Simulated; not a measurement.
# U2Te2, PBE +U: a self-consistent calculation at fixed positions

Program: an electronic-structure code (development build), plane waves with its own PAW datasets. The cell matches entry 9008763 of the Crystallography Open Database, at 1.004 times its volume per atom.

## Input

Lengths are in Å, energies in eV and positions fractional. Keys for the starting density, mixing and convergence are left out.

```yaml
crystal:
  lattice:
    - [3.08612684, 3.08612684, 6.17225369]
    - [-3.08612684, 3.08612684, 0.0]
    - [3.08612684, 3.08612684, 0.0]
  atoms:
    - { symbol: U, position: [0.0, 0.0, 0.0], spin: 2.0 }
    - { symbol: U, position: [0.5, 0.5, 0.0], spin: 2.0 }
    - { symbol: Te, position: [0.0, 0.5, 0.5] }
    - { symbol: Te, position: [0.5, 0.0, 0.5] }
kpoints:
  mp_grid: { grid: [3, 4, 5], shift: [0.0, 0.0, 0.0] }
magnetization:
  spin_polarized: true
scf:
  occupations: { method: fermi_dirac }
hamiltonian:
  pseudopotentials: { kind: paw }
  xc: pbe
  hubbard:
    projectors: all-electron-ortho-atomic
    sites: [{ species: U, l: f, u_eff: 2.35 }]
basis:
  ecutwfc: 420
```

## Result

- Free energy: -42141.0131 eV per cell, -10535.2533 eV per atom (its zero depends on the PAW datasets)
- Energy extrapolated to zero smearing: -42140.9815 eV per cell
- Valence electrons: 60
- k-points at the start of the run: 31 (the crystal's symmetry wasn't imposed)
- Spin: collinear
- Total spin moment of the cell: about 6.0 μB

Electrons near each atom are the smooth valence density's integral over a sphere (radii in Å: U 1.40, Te 1.40). The spheres may overlap, only waves up to 11 Å⁻¹ are summed, and the values aren't ionic charges. The spin moments are the program's own, from other spheres that don't overlap.

| Atom | Electrons | Spin moment, μB |
|---|---|---|
| U 1 | 10.97 | 2.70 |
| U 2 | 10.97 | 2.70 |
| Te 3 | 14.36 | -0.04 |
| Te 4 | 14.36 | -0.03 |

Long-wave Fourier components of the smooth valence density, as the integral over the cell of the density times exp(-iG·r), in electrons:

| h k l | d, Å | Re | Im |
|---|---|---|---|
| 0 0 1 | 3.564 | -7.41 | 0.00 |
| 1 1 0 | 3.564 | -7.42 | 0.00 |
| 1 -1 0 | 3.564 | -7.42 | 0.00 |
| 2 0 1 | 3.564 | -7.41 | 0.00 |
| 2 0 0 | 3.086 | 30.8 | 0.00 |
| 1 1 1 | 3.086 | 30.8 | 0.00 |
| 1 -1 1 | 3.086 | 30.8 | 0.00 |
| 1 1 -1 | 2.182 | 19.1 | 0.00 |
| 1 -1 -1 | 2.182 | 19.1 | 0.00 |
| 3 1 1 | 2.182 | 19.1 | 0.00 |
| 3 -1 1 | 2.182 | 19.1 | 0.00 |
| 0 2 0 | 2.182 | 19.1 | 0.00 |
| 2 0 2 | 2.182 | 19.1 | 0.00 |
| 1 0 2 | 2.057 | 0.04 | 0.00 |

A later search on this cell and these settings reached a lower state, so the state above isn't the ground state. An open f shell has many self-consistent states, and a run often ends in a higher one.
